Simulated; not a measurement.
# Br6Ce2Cs2, PBE +U: a self-consistent calculation at fixed positions

Program: an electronic-structure code (development build), plane waves with its own PAW datasets. The cell is a known structure type with other elements put in, at an estimated volume. It was generated, and needn't be a real material.

## Input

Lengths are in Å, energies in eV and positions fractional. Keys for the starting density, mixing and convergence are left out.

```yaml
crystal:
  lattice:
    - [7.83436767, 0.0, 0.0]
    - [-3.91718333, 6.78476423, 0.0]
    - [0.0, 0.0, 6.4433671]
  atoms:
    - { symbol: Br, position: [0.1611, 0.8389, 0.25], spin: 0.0 }
    - { symbol: Br, position: [0.3222, 0.1611, 0.75], spin: 0.0 }
    - { symbol: Br, position: [0.1611, 0.3222, 0.25], spin: 0.0 }
    - { symbol: Br, position: [0.8389, 0.1611, 0.75], spin: 0.0 }
    - { symbol: Br, position: [0.6778, 0.8389, 0.25], spin: 0.0 }
    - { symbol: Br, position: [0.8389, 0.6778, 0.75], spin: 0.0 }
    - { symbol: Ce, position: [0.0, 0.0, 0.0], spin: 1.0 }
    - { symbol: Ce, position: [0.0, 0.0, 0.5], spin: -1.0 }
    - { symbol: Cs, position: [0.3333, 0.6667, 0.75], spin: 0.0 }
    - { symbol: Cs, position: [0.6666, 0.3333, 0.25], spin: 0.0 }
kpoints:
  mp_grid: { grid: [3, 3, 3], shift: [0.0, 0.0, 0.0] }
magnetization:
  spin_polarized: true
scf:
  occupations: { method: gaussian, width: 0.1462 }
hamiltonian:
  pseudopotentials: { kind: paw }
  xc: pbe
  hubbard:
    projectors: all-electron-ortho-atomic
    sites: [{ species: Ce, l: f, u: 3.75, j: 0.51 }]
basis:
  ecutwfc: 420
```

## Result

- Free energy: -41204.9372 eV per cell, -4120.4937 eV per atom (its zero depends on the PAW datasets)
- Energy extrapolated to zero smearing: -41204.9332 eV per cell
- Valence electrons: 84
- k-points at the start of the run: 10
- Spin: collinear
- Total spin moment of the cell: about 0.0 μB

Electrons near each atom are the smooth valence density's integral over a sphere (radii in Å: Br 1.40, Ce 1.40, Cs 1.40). The spheres may overlap, only waves up to 11 Å⁻¹ are summed, and the values aren't ionic charges. The spin moments are the program's own, from other spheres that don't overlap.

| Atom | Electrons | Spin moment, μB |
|---|---|---|
| Br 1 | 6.25 | 0.00 |
| Br 2 | 6.25 | 0.00 |
| Br 3 | 6.25 | 0.00 |
| Br 4 | 6.25 | 0.00 |
| Br 5 | 6.25 | 0.00 |
| Br 6 | 6.25 | 0.00 |
| Ce 7 | 9.76 | 0.97 |
| Ce 8 | 9.76 | -0.97 |
| Cs 9 | 6.67 | 0.00 |
| Cs 10 | 6.67 | 0.00 |

Long-wave Fourier components of the smooth valence density, as its integral over the cell times exp(-iG·r), in electrons:

| h k l | d, Å | Re | Im |
|---|---|---|---|
| 0 1 0 | 6.785 | 20.0 | 0.00 |
| 1 0 0 | 6.785 | 20.0 | 0.00 |
| 1 -1 0 | 6.785 | 20.0 | 0.00 |
| 0 1 1 | 4.672 | -1.50 | 0.00 |
| 0 1 -1 | 4.672 | 1.50 | 0.00 |
| 1 0 1 | 4.672 | 1.50 | 0.00 |
| 1 0 -1 | 4.672 | -1.50 | 0.00 |
| 1 -1 1 | 4.672 | -1.50 | 0.00 |
| 1 -1 -1 | 4.672 | 1.50 | 0.00 |
| 1 1 0 | 3.917 | 14.3 | 0.00 |
| 1 -2 0 | 3.917 | 14.3 | 0.00 |
| 2 -1 0 | 3.917 | 14.3 | 0.01 |
| 0 2 0 | 3.392 | -2.85 | 0.00 |
| 2 0 0 | 3.392 | -2.84 | 0.00 |

This state isn't known to be the ground state. An open f shell has many self-consistent states, and a run often ends in a higher one.
